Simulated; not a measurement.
# Ir3I3Ge3, PBE: a self-consistent calculation at fixed positions

Program: an electronic-structure code (development build), plane waves with its own PAW datasets. The cell is a known structure type with other elements put in, then strained and with its atoms displaced. It was generated, and needn't be a real material.

## Input

Lengths are in Å, energies in eV and positions fractional. Keys for the starting density, mixing and convergence are left out.

```yaml
crystal:
  lattice:
    - [7.806757, 0.058185, 0.054589]
    - [-3.852989, 6.772558, -0.052946]
    - [0.027302, -0.014814, 3.915166]
  atoms:
    - { symbol: Ir, position: [0.98814, 0.953831, 0.50123] }
    - { symbol: I, position: [0.550997, 0.940078, 0.510581] }
    - { symbol: I, position: [0.429931, 0.371414, 0.502628] }
    - { symbol: I, position: [0.007769, 0.571158, 0.502572] }
    - { symbol: Ge, position: [0.292134, 0.031753, 0.123817] }
    - { symbol: Ge, position: [0.714124, 0.744669, 0.068358] }
    - { symbol: Ge, position: [0.99619, 0.236267, 0.02863] }
    - { symbol: Ir, position: [0.325492, 0.680514, 0.970024] }
    - { symbol: Ir, position: [0.637523, 0.348643, 0.952224] }
kpoints:
  mp_grid: { grid: [3, 3, 5], shift: [0.5, 0.0, 0.0] }
magnetization:
  spin_polarized: false
scf:
  occupations: { method: fermi_dirac }
  lower_state_search: "off"
hamiltonian:
  pseudopotentials: { kind: paw }
  xc: pbe
basis:
  ecutwfc: 420
```

## Result

- Free energy: -71223.2714 eV per cell, -7913.6968 eV per atom (its zero depends on the PAW datasets)
- Energy extrapolated to zero smearing: -71223.1708 eV per cell
- Valence electrons: 144
- k-points at the start of the run: 23
- Spin: not polarised

Electrons near each atom are the smooth valence density's integral over a sphere (radii in Å: Ir 1.40, I 1.40, Ge 1.40). The spheres may overlap, only waves up to 11 Å⁻¹ are summed, and the values aren't ionic charges.

| Atom | Electrons |
|---|---|
| Ir 1 | 15.74 |
| I 2 | 15.06 |
| I 3 | 15.16 |
| I 4 | 14.97 |
| Ge 5 | 12.79 |
| Ge 6 | 12.69 |
| Ge 7 | 12.48 |
| Ir 8 | 15.76 |
| Ir 9 | 15.86 |

Long-wave Fourier components of the smooth valence density, as its integral over the cell times exp(-iG·r), in electrons:

| h k l | d, Å | Re | Im |
|---|---|---|---|
| 1 0 0 | 6.814 | -7.92 | -2.81 |
| 0 1 0 | 6.801 | 2.55 | 4.46 |
| 1 -1 0 | 6.727 | 3.01 | -5.14 |
| 1 1 0 | 3.946 | 2.90 | -1.83 |
| 0 0 1 | 3.915 | 3.57 | -6.94 |
| 2 -1 0 | 3.903 | 3.77 | 15.2 |
| 1 -2 0 | 3.895 | 24.0 | 12.1 |
| 1 -1 1 | 3.407 | -5.81 | -0.08 |
| 2 0 0 | 3.407 | 22.0 | 1.79 |
| 1 0 1 | 3.407 | -11.1 | -1.21 |
| 0 1 -1 | 3.404 | -7.98 | 4.55 |
| 0 2 0 | 3.401 | 2.21 | 11.6 |
| 1 0 -1 | 3.382 | -3.94 | 4.32 |
| 0 1 1 | 3.382 | -4.76 | -14.3 |

This state isn't known to be the ground state.
